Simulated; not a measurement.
# Co2Na2O4, a composed functional +U: a self-consistent calculation at fixed positions

Program: an electronic-structure code (development build), plane waves with its own PAW datasets. The cell is a known structure type with other elements put in, at an estimated volume. It was generated, and needn't be a real material.

## Input

Lengths are in Å, energies in eV and positions fractional. Keys for the starting density, mixing and convergence are left out.

```yaml
crystal:
  lattice:
    - [1.464163, 2.536004, 0.0]
    - [-2.928326, 5.072008, 0.0]
    - [0.0, -1.690666, 5.333572]
  atoms:
    - { symbol: Co, position: [0.5, 0.25, 0.5], spin: 3.0 }
    - { symbol: Co, position: [0.5, 0.75, 0.5], spin: 3.0 }
    - { symbol: Na, position: [0.0, 0.0, 0.0] }
    - { symbol: Na, position: [0.0, 0.5, 0.0] }
    - { symbol: O, position: [0.235, 0.1175, 0.705] }
    - { symbol: O, position: [0.235, 0.6175, 0.705] }
    - { symbol: O, position: [0.765, 0.3825, 0.295] }
    - { symbol: O, position: [0.765, 0.8825, 0.295] }
kpoints:
  mp_grid: { grid: [7, 4, 4], shift: [0.0, 0.0, 0.5] }
magnetization:
  spin_polarized: true
scf:
  occupations: { method: fermi_dirac }
hamiltonian:
  pseudopotentials: { kind: paw }
  xc: { exchange: rpbe, correlation: none }
  hubbard:
    projectors: all-electron-ortho-atomic
    sites: [{ species: Co, l: d, u_eff: 6.72 }]
basis:
  ecutwfc: 420
```

## Result

- Free energy: -15390.6622 eV per cell, -1923.8328 eV per atom (its zero depends on the PAW datasets)
- Energy extrapolated to zero smearing: -15390.5999 eV per cell
- Valence electrons: 76
- k-points at the start of the run: 56
- Spin: collinear
- Total spin moment of the cell: about 4.0 μB

Electrons near each atom are the smooth valence density's integral over a sphere (radii in Å: Co 1.39, Na 1.40, O 0.95). The spheres may overlap, only waves up to 11 Å⁻¹ are summed, and the values aren't ionic charges. The spin moments are the program's own, from other spheres that don't overlap.

| Atom | Electrons | Spin moment, μB |
|---|---|---|
| Co 1 | 16.97 | 2.34 |
| Co 2 | 16.97 | 2.34 |
| Na 3 | 8.67 | 0.00 |
| Na 4 | 8.67 | 0.00 |
| O 5 | 5.71 | -0.25 |
| O 6 | 5.71 | -0.25 |
| O 7 | 5.71 | -0.25 |
| O 8 | 5.71 | -0.25 |

Long-wave Fourier components of the smooth valence density, as its integral over the cell times exp(-iG·r), in electrons:

| h k l | d, Å | Re | Im |
|---|---|---|---|
| 0 0 1 | 5.334 | -20.4 | 0.00 |
| 0 0 2 | 2.667 | 22.0 | 0.00 |
| 0 2 0 | 2.505 | -8.65 | 0.00 |
| 1 2 -1 | 2.505 | -8.65 | 0.00 |
| 1 0 0 | 2.505 | -8.65 | 0.00 |
| 1 0 -1 | 2.417 | 19.0 | 0.00 |
| 1 2 0 | 2.417 | 19.0 | 0.00 |
| 0 2 -1 | 2.417 | 19.0 | 0.00 |
| 0 2 1 | 2.142 | 43.8 | 0.00 |
| 1 2 -2 | 2.142 | 43.8 | 0.00 |
| 1 0 1 | 2.142 | 43.8 | 0.00 |
| 1 0 -2 | 1.988 | -3.12 | 0.00 |
| 1 2 1 | 1.988 | -3.12 | 0.00 |
| 0 2 -2 | 1.988 | -3.12 | 0.00 |

This state isn't known to be the ground state.
